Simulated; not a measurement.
# Co2GaCr, PBE: a self-consistent calculation at fixed positions

Program: an electronic-structure code (development build), plane waves with its own PAW datasets. The cell is a crystal's, with a point defect. It was generated, and needn't be a real material.

## Input

Lengths are in Å, energies in eV and positions fractional. Keys for the starting density, mixing and convergence are left out.

```yaml
crystal:
  lattice:
    - [0.003521, 2.913422, 2.905899]
    - [2.90738, -0.002264, 2.911684]
    - [2.909406, 2.921233, -0.00429]
  atoms:
    - { symbol: Co, position: [0.242011, 0.241568, 0.27192] }
    - { symbol: Co, position: [0.766104, 0.717408, 0.755888] }
    - { symbol: Ga, position: [0.015169, 0.996344, 0.986039] }
    - { symbol: Cr, position: [0.509396, 0.481455, 0.522172] }
kpoints:
  mp_grid: { grid: [5, 5, 5], shift: [0.0, 0.5, 0.0] }
magnetization:
  spin_polarized: false
scf:
  occupations: { method: fermi_dirac }
  lower_state_search: "off"
hamiltonian:
  pseudopotentials: { kind: paw }
  xc: pbe
basis:
  ecutwfc: 420
```

## Result

- Free energy: -17412.8904 eV per cell, -4353.2226 eV per atom (its zero depends on the PAW datasets)
- Energy extrapolated to zero smearing: -17412.7348 eV per cell
- Valence electrons: 61
- k-points at the start of the run: 63
- Spin: not polarised

Electrons near each atom are the smooth valence density's integral over a sphere (radii in Å: Co 1.39, Ga 1.40, Cr 1.40). The spheres may overlap, only waves up to 11 Å⁻¹ are summed, and the values aren't ionic charges.

| Atom | Electrons |
|---|---|
| Co 1 | 16.87 |
| Co 2 | 16.86 |
| Ga 3 | 12.43 |
| Cr 4 | 13.52 |

Long-wave Fourier components of the smooth valence density, as the integral over the cell of the density times exp(-iG·r), in electrons:

| h k l | d, Å | Re | Im |
|---|---|---|---|
| 0 0 1 | 3.368 | -1.70 | 2.37 |
| 0 1 0 | 3.365 | -2.37 | -1.21 |
| 1 1 1 | 3.361 | 0.98 | 1.00 |
| 1 0 0 | 3.356 | 1.59 | -0.38 |
| 1 0 1 | 2.918 | -6.76 | 0.92 |
| 1 1 0 | 2.911 | -6.65 | -2.70 |
| 0 1 1 | 2.907 | -6.58 | -0.25 |
| 0 1 -1 | 2.065 | 32.7 | 5.46 |
| 1 1 2 | 2.061 | 33.1 | -2.14 |
| 1 -1 0 | 2.058 | 32.7 | -4.98 |
| 2 1 1 | 2.057 | 33.2 | -1.69 |
| 1 2 1 | 2.057 | 33.0 | 3.31 |
| 1 0 -1 | 2.056 | 33.0 | 0.46 |
| 1 0 2 | 1.761 | 1.31 | 2.29 |

This state isn't known to be the ground state. Spin polarisation was switched off, and a magnetic state may lie much lower.
